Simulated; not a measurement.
# RhCo, PBE: a self-consistent calculation at fixed positions

Program: an electronic-structure code (development build), plane waves with its own PAW datasets. The system is an isolated atom, molecule or cluster in a periodic box.

## Input

Lengths are in Å, energies in eV and positions fractional. Keys for the starting density, mixing and convergence are left out.

```yaml
crystal:
  lattice:
    - [9.041845, 0.0, 0.0]
    - [0.0, 11.711192, 0.0]
    - [0.0, 0.0, 13.093372]
  atoms:
    - { symbol: Rh, position: [0.49820307, 0.611759347, 0.336487264], spin: 3.0 }
    - { symbol: Co, position: [0.50179693, 0.388240653, 0.663512736], spin: -3.0 }
kpoints:
  mp_grid: { grid: [1, 1, 1], shift: [0.0, 0.0, 0.0] }
magnetization:
  spin_polarized: true
scf:
  occupations: { method: fermi_dirac }
hamiltonian:
  pseudopotentials: { kind: paw }
  xc: pbe
basis:
  ecutwfc: 420
```

## Result

- Free energy: -11518.5059 eV per cell, -5759.2529 eV per atom (its zero depends on the PAW datasets)
- Energy extrapolated to zero smearing: -11518.3787 eV per cell
- Valence electrons: 34
- k-points at the start of the run: 1
- Spin: collinear
- Total spin moment of the cell: about -0.5 μB

Electrons near each atom are the smooth valence density's integral over a sphere (radii in Å: Rh 1.40, Co 1.39). The spheres may overlap, only waves up to 11 Å⁻¹ are summed, and the values aren't ionic charges. The spin moments are the program's own, from other spheres that don't overlap.

| Atom | Electrons | Spin moment, μB |
|---|---|---|
| Rh 1 | 15.63 | 2.36 |
| Co 2 | 15.71 | -2.92 |

Long-wave Fourier components of the smooth valence density, as its integral over the cell times exp(-iG·r), in electrons:

| h k l | d, Å | Re | Im |
|---|---|---|---|
| 0 0 1 | 13.093 | -17.2 | 0.08 |
| 0 1 0 | 11.711 | -25.2 | -0.08 |
| 1 0 0 | 9.042 | -32.3 | 0.00 |
| 0 1 1 | 8.729 | 30.5 | -0.08 |
| 0 1 -1 | 8.729 | -5.04 | 0.25 |
| 1 0 1 | 7.440 | 16.0 | -0.31 |
| 1 0 -1 | 7.440 | 16.6 | 0.30 |
| 1 1 0 | 7.157 | 24.2 | 0.25 |
| 1 -1 0 | 7.157 | 23.7 | -0.26 |
| 0 0 2 | 6.547 | -14.3 | -0.41 |
| 1 1 1 | 6.280 | -28.9 | 0.17 |
| 1 1 -1 | 6.280 | 4.47 | -0.50 |
| 1 -1 1 | 6.280 | 5.16 | 0.50 |
| 1 -1 -1 | 6.280 | -29.2 | -0.16 |

This state isn't known to be the ground state.
